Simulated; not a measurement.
# Se8Au8, PBE: a self-consistent calculation at fixed positions

Program: an electronic-structure code (development build), plane waves with its own PAW datasets. The cell is a slab in vacuum. It was generated, and needn't be a real material.

## Input

Lengths are in Å, energies in eV and positions fractional. Keys for the starting density, mixing and convergence are left out.

```yaml
crystal:
  lattice:
    - [8.308017, 0.0, 0.0]
    - [0.042341, 3.574019, 0.0]
    - [0.0, 0.0, 21.775118]
  atoms:
    - { symbol: Se, position: [0.341364, 0.253977, 0.043554] }
    - { symbol: Se, position: [0.502022, 0.708592, 0.301829] }
    - { symbol: Se, position: [0.812433, 0.219964, 0.221557] }
    - { symbol: Se, position: [0.984757, 0.692251, 0.48145] }
    - { symbol: Se, position: [0.763593, 0.22116, 0.071089] }
    - { symbol: Se, position: [0.941335, 0.717029, 0.332043] }
    - { symbol: Se, position: [0.38565, 0.22584, 0.189606] }
    - { symbol: Se, position: [0.563164, 0.663565, 0.444481] }
    - { symbol: Au, position: [0.05242, 0.25267, 0.059325] }
    - { symbol: Au, position: [0.211619, 0.701305, 0.315736] }
    - { symbol: Au, position: [0.106392, 0.224395, 0.207479] }
    - { symbol: Au, position: [0.276963, 0.672261, 0.46425] }
    - { symbol: Au, position: [0.800561, 0.721015, 0.147989] }
    - { symbol: Au, position: [0.957576, 0.198727, 0.406086] }
    - { symbol: Au, position: [0.360505, 0.728542, 0.111644] }
    - { symbol: Au, position: [0.538039, 0.193004, 0.370814] }
kpoints:
  mp_grid: { grid: [2, 5, 1], shift: [0.0, 0.0, 0.0] }
magnetization:
  spin_polarized: false
scf:
  occupations: { method: fermi_dirac }
  lower_state_search: "off"
hamiltonian:
  pseudopotentials: { kind: paw }
  xc: pbe
basis:
  ecutwfc: 420
```

## Result

- Free energy: -148946.3372 eV per cell, -9309.1461 eV per atom (its zero depends on the PAW datasets)
- Energy extrapolated to zero smearing: -148946.3296 eV per cell
- Valence electrons: 280
- k-points at the start of the run: 6
- Spin: not polarised

Electrons near each atom are the smooth valence density's integral over a sphere (radii in Å: Se 1.40, Au 1.40). The spheres may overlap, only waves up to 11 Å⁻¹ are summed, and the values aren't ionic charges.

| Atom | Electrons |
|---|---|
| Se 1 | 15.41 |
| Se 2 | 15.39 |
| Se 3 | 15.26 |
| Se 4 | 15.19 |
| Se 5 | 15.17 |
| Se 6 | 15.41 |
| Se 7 | 15.26 |
| Se 8 | 15.28 |
| Au 9 | 17.88 |
| Au 10 | 18.01 |
| Au 11 | 17.93 |
| Au 12 | 17.86 |
| Au 13 | 18.10 |
| Au 14 | 18.13 |
| Au 15 | 18.21 |
| Au 16 | 18.23 |

Long-wave Fourier components of the smooth valence density, as the integral over the cell of the density times exp(-iG·r), in electrons:

| h k l | d, Å | Re | Im |
|---|---|---|---|
| 0 0 1 | 21.775 | -11.6 | -175 |
| 0 0 2 | 10.888 | 9.45 | -0.73 |
| 1 0 0 | 8.307 | 13.7 | -20.1 |
| 1 0 1 | 7.762 | -8.31 | -6.10 |
| 1 0 -1 | 7.762 | 6.34 | 4.43 |
| 0 0 3 | 7.258 | -12.3 | -73.2 |
| 1 0 2 | 6.604 | 3.27 | -13.8 |
| 1 0 -2 | 6.604 | 4.65 | -2.93 |
| 1 0 3 | 5.466 | -6.89 | -0.10 |
| 1 0 -3 | 5.466 | -9.50 | -7.18 |
| 0 0 4 | 5.444 | -11.7 | -0.92 |
| 1 0 4 | 4.553 | 3.22 | -17.3 |
| 1 0 -4 | 4.553 | 25.8 | -22.3 |
| 0 0 5 | 4.355 | -12.1 | -30.3 |

This state isn't known to be the ground state.
